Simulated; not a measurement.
# GeAuSc, PBE: a self-consistent calculation at fixed positions

Program: an electronic-structure code (development build), plane waves with its own PAW datasets. The cell is a known structure type with other elements put in, at an estimated volume. It was generated, and needn't be a real material.

## Input

Lengths are in Å, energies in eV and positions fractional. Keys for the starting density, mixing and convergence are left out.

```yaml
crystal:
  lattice:
    - [0.0, 3.115464, 3.115464]
    - [3.115464, 0.0, 3.115464]
    - [3.115464, 3.115464, 0.0]
  atoms:
    - { symbol: Ge, position: [0.0, 0.0, 0.0] }
    - { symbol: Au, position: [0.75, 0.75, 0.75] }
    - { symbol: Sc, position: [0.5, 0.5, 0.5] }
kpoints:
  mp_grid: { grid: [5, 5, 5], shift: [0.0, 0.0, 0.0] }
magnetization:
  spin_polarized: false
scf:
  occupations: { method: gaussian, width: 0.125 }
  lower_state_search: "off"
hamiltonian:
  pseudopotentials: { kind: paw }
  xc: pbe
basis:
  ecutwfc: 420
```

## Result

- Free energy: -19582.2079 eV per cell, -6527.4026 eV per atom (its zero depends on the PAW datasets)
- Energy extrapolated to zero smearing: -19582.2076 eV per cell
- Valence electrons: 44
- k-points at the start of the run: 10
- Spin: not polarised

Electrons near each atom are the smooth valence density's integral over a sphere (radii in Å: Ge 1.40, Au 1.40, Sc 1.40). The spheres may overlap, only waves up to 11 Å⁻¹ are summed, and the values aren't ionic charges.

| Atom | Electrons |
|---|---|
| Ge 1 | 12.97 |
| Au 2 | 18.06 |
| Sc 3 | 9.65 |

Long-wave Fourier components of the smooth valence density, as the integral over the cell of the density times exp(-iG·r), in electrons:

| h k l | d, Å | Re | Im |
|---|---|---|---|
| 0 0 1 | 3.597 | 3.39 | 13.4 |
| 0 1 0 | 3.597 | 3.39 | 13.4 |
| 1 0 0 | 3.597 | 3.39 | 13.4 |
| 1 1 1 | 3.597 | 3.39 | -13.4 |
| 0 1 1 | 3.115 | 4.31 | 0.00 |
| 1 0 1 | 3.115 | 4.31 | 0.00 |
| 1 1 0 | 3.115 | 4.31 | 0.00 |
| 0 1 -1 | 2.203 | 20.6 | 0.00 |
| 1 0 -1 | 2.203 | 20.6 | 0.00 |
| 1 1 2 | 2.203 | 20.6 | 0.00 |
| 1 -1 0 | 2.203 | 20.6 | 0.00 |
| 1 2 1 | 2.203 | 20.6 | 0.00 |
| 2 1 1 | 2.203 | 20.6 | 0.00 |
| 0 1 2 | 1.879 | 3.17 | -6.15 |

This state isn't known to be the ground state.
